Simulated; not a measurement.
# Be2O2, PBE: a self-consistent calculation at fixed positions

Program: an electronic-structure code (development build), plane waves with its own PAW datasets. The cell matches entry 9014057 of the Crystallography Open Database, at 1.030 times its volume per atom.

## Input

Lengths are in Å, energies in eV and positions fractional. Keys for the starting density, mixing and convergence are left out.

```yaml
crystal:
  lattice:
    - [1.37229, 2.376871, 0.0]
    - [-1.37229, 2.376871, 0.0]
    - [0.0, 0.0, 4.451231]
  atoms:
    - { symbol: Be, position: [0.33333, 0.33334, 0.0] }
    - { symbol: Be, position: [0.66666, 0.66667, 0.5] }
    - { symbol: O, position: [0.33333, 0.33334, 0.3785] }
    - { symbol: O, position: [0.66666, 0.66667, 0.8785] }
kpoints:
  mp_grid: { grid: [7, 7, 4], shift: [0.0, 0.0, 0.0] }
magnetization:
  spin_polarized: false
scf:
  occupations: { method: fermi_dirac }
  lower_state_search: "off"
hamiltonian:
  pseudopotentials: { kind: paw }
  xc: pbe
basis:
  ecutwfc: 420
```

## Result

- Free energy: -1326.3867 eV per cell, -331.5967 eV per atom (its zero depends on the PAW datasets)
- Energy extrapolated to zero smearing: -1326.3867 eV per cell
- Valence electrons: 16
- k-points at the start of the run: 24
- Spin: not polarised

Electrons near each atom are the smooth valence density's integral over a sphere (radii in Å: Be 1.31, O 0.95). The spheres may overlap, only waves up to 11 Å⁻¹ are summed, and the values aren't ionic charges.

| Atom | Electrons |
|---|---|
| Be 1 | 4.04 |
| Be 2 | 4.04 |
| O 3 | 5.90 |
| O 4 | 5.90 |

Long-wave Fourier components of the smooth valence density, as its integral over the cell times exp(-iG·r), in electrons:

| h k l | d, Å | Re | Im |
|---|---|---|---|
| 0 1 0 | 2.377 | -4.05 | 0.00 |
| 1 0 0 | 2.377 | -4.05 | 0.00 |
| 1 1 0 | 2.377 | -4.05 | 0.00 |
| 0 0 2 | 2.226 | 0.69 | 7.08 |
| 0 1 1 | 2.097 | -3.93 | 3.87 |
| 0 1 -1 | 2.097 | 3.93 | 3.87 |
| 1 0 1 | 2.097 | -3.93 | 3.87 |
| 1 0 -1 | 2.097 | 3.93 | 3.87 |
| 1 1 1 | 2.097 | 3.93 | -3.87 |
| 1 1 -1 | 2.097 | -3.93 | -3.87 |
| 0 1 2 | 1.625 | -0.10 | -2.13 |
| 0 1 -2 | 1.625 | -0.10 | 2.13 |
| 1 0 2 | 1.625 | -0.10 | -2.13 |
| 1 0 -2 | 1.625 | -0.10 | 2.13 |

This state isn't known to be the ground state.
